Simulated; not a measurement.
# Co2Sb2W2, a composed functional: a self-consistent calculation at fixed positions

Program: an electronic-structure code (development build), plane waves with its own PAW datasets. The cell is a known structure type with other elements put in, at an estimated volume. It was generated, and needn't be a real material.

## Input

Lengths are in Å, energies in eV and positions fractional. Keys for the starting density, mixing and convergence are left out.

```yaml
crystal:
  lattice:
    - [4.716895, 0.0, 0.0]
    - [0.0, 5.664533, 0.0]
    - [0.0, 0.0, 3.492419]
  atoms:
    - { symbol: Co, position: [0.2806, 0.0, 0.0] }
    - { symbol: Co, position: [0.7194, 0.5, 0.5] }
    - { symbol: Sb, position: [0.0412, 0.374, 0.0] }
    - { symbol: Sb, position: [0.9588, 0.874, 0.5] }
    - { symbol: W, position: [0.454, 0.6337, 0.0] }
    - { symbol: W, position: [0.546, 0.1337, 0.5] }
kpoints:
  mp_grid: { grid: [4, 3, 5], shift: [0.5, 0.5, 0.5] }
magnetization:
  spin_polarized: false
scf:
  occupations: { method: fermi_dirac }
  lower_state_search: "off"
hamiltonian:
  pseudopotentials: { kind: paw }
  xc: { exchange: rpbe, correlation: pbe }
basis:
  ecutwfc: 420
```

## Result

- Free energy: -44037.4939 eV per cell, -7339.5823 eV per atom (its zero depends on the PAW datasets)
- Energy extrapolated to zero smearing: -44037.4464 eV per cell
- Valence electrons: 92
- k-points at the start of the run: 12
- Spin: not polarised

Electrons near each atom are the smooth valence density's integral over a sphere (radii in Å: Co 1.39, Sb 1.40, W 1.40). The spheres may overlap, only waves up to 11 Å⁻¹ are summed, and the values aren't ionic charges.

| Atom | Electrons |
|---|---|
| Co 1 | 18.06 |
| Co 2 | 18.06 |
| Sb 3 | 13.63 |
| Sb 4 | 13.63 |
| W 5 | 12.82 |
| W 6 | 12.82 |

Long-wave Fourier components of the smooth valence density, as its integral over the cell times exp(-iG·r), in electrons:

| h k l | d, Å | Re | Im |
|---|---|---|---|
| 1 0 0 | 4.717 | -3.24 | 0.00 |
| 1 1 0 | 3.625 | 0.06 | -20.0 |
| 1 -1 0 | 3.625 | -0.06 | -20.0 |
| 0 1 1 | 2.973 | 3.13 | -1.71 |
| 0 1 -1 | 2.973 | 3.13 | -1.71 |
| 0 2 0 | 2.832 | 23.1 | 3.30 |
| 1 0 1 | 2.807 | 0.00 | -32.3 |
| 1 0 -1 | 2.807 | 0.00 | -32.3 |
| 1 1 1 | 2.515 | -7.24 | -18.7 |
| 1 1 -1 | 2.515 | -7.24 | -18.7 |
| 1 -1 1 | 2.515 | -7.24 | 18.7 |
| 1 -1 -1 | 2.515 | -7.24 | 18.7 |
| 1 2 0 | 2.428 | -3.34 | 24.6 |
| 1 -2 0 | 2.428 | -3.34 | -24.6 |

This state isn't known to be the ground state.
